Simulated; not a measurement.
# Ba2Hg2Ge2Se8, r2SCAN: a self-consistent calculation at fixed positions

Program: an electronic-structure code (development build), plane waves with its own PAW datasets. The cell is strained, with displaced atoms. It was generated, and needn't be a real material.

## Input

Lengths are in Å, energies in eV and positions fractional. Keys for the starting density, mixing and convergence are left out.

```yaml
crystal:
  lattice:
    - [-11.089524, -0.006109, 0.035159]
    - [-0.013435, -5.507701, 3.265538]
    - [-0.007447, 5.530001, 3.302344]
  atoms:
    - { symbol: Ba, position: [0.998451, 0.04333, 0.00467] }
    - { symbol: Ba, position: [0.505472, 0.0125, 1.6e-05] }
    - { symbol: Hg, position: [0.749561, 0.620261, 0.264961] }
    - { symbol: Hg, position: [0.257981, 0.273974, 0.620737] }
    - { symbol: Ge, position: [0.751522, 0.260512, 0.694543] }
    - { symbol: Ge, position: [0.252666, 0.667913, 0.247451] }
    - { symbol: Se, position: [0.415009, 0.92432, 0.472405] }
    - { symbol: Se, position: [0.575079, 0.4577, 0.940005] }
    - { symbol: Se, position: [0.091048, 0.926707, 0.444884] }
    - { symbol: Se, position: [0.899666, 0.471103, 0.931291] }
    - { symbol: Se, position: [0.750671, 0.90388, 0.718851] }
    - { symbol: Se, position: [0.248356, 0.708008, 0.903291] }
    - { symbol: Se, position: [0.742739, 0.164055, 0.285594] }
    - { symbol: Se, position: [0.235189, 0.315313, 0.20422] }
kpoints:
  mp_grid: { grid: [2, 3, 3], shift: [0.0, 0.0, 0.5] }
magnetization:
  spin_polarized: false
scf:
  occupations: { method: fermi_dirac, width: 0.0578 }
  lower_state_search: "off"
hamiltonian:
  pseudopotentials: { kind: paw }
  xc: r2scan
basis:
  ecutwfc: 500
```

## Result

- Free energy: -92027.5533 eV per cell, -6573.3967 eV per atom (its zero depends on the PAW datasets)
- Energy extrapolated to zero smearing: -92027.5533 eV per cell
- Valence electrons: 216
- k-points at the start of the run: 10
- Spin: not polarised

Electrons near each atom are the smooth valence density's integral over a sphere (radii in Å: Ba 1.40, Hg 1.40, Ge 1.40, Se 1.40). The spheres may overlap, only waves up to 11 Å⁻¹ are summed, and the values aren't ionic charges.

| Atom | Electrons |
|---|---|
| Ba 1 | 7.35 |
| Ba 2 | 7.36 |
| Hg 3 | 18.61 |
| Hg 4 | 18.63 |
| Ge 5 | 13.22 |
| Ge 6 | 13.36 |
| Se 7 | 15.09 |
| Se 8 | 15.08 |
| Se 9 | 15.11 |
| Se 10 | 15.26 |
| Se 11 | 15.16 |
| Se 12 | 15.16 |
| Se 13 | 15.08 |
| Se 14 | 15.29 |

Long-wave Fourier components of the smooth valence density, as its integral over the cell times exp(-iG·r), in electrons:

| h k l | d, Å | Re | Im |
|---|---|---|---|
| 1 0 0 | 11.089 | -1.76 | 0.36 |
| 0 0 1 | 5.661 | 4.37 | -7.76 |
| 0 1 0 | 5.627 | -0.91 | -6.05 |
| 2 0 0 | 5.545 | -75.7 | -0.70 |
| 0 1 -1 | 5.519 | -52.5 | -2.29 |
| 1 0 1 | 5.052 | -9.16 | 10.1 |
| 1 0 -1 | 5.032 | 10.4 | 15.4 |
| 1 1 0 | 5.030 | 8.66 | -3.95 |
| 1 -1 0 | 5.006 | -8.72 | -3.49 |
| 1 1 -1 | 4.943 | 20.0 | 0.26 |
| 1 -1 1 | 4.939 | -15.5 | -1.45 |
| 2 0 1 | 3.971 | 9.26 | 10.7 |
| 2 1 0 | 3.962 | 17.8 | 6.98 |
| 2 0 -1 | 3.951 | 24.4 | -12.0 |

This state isn't known to be the ground state.
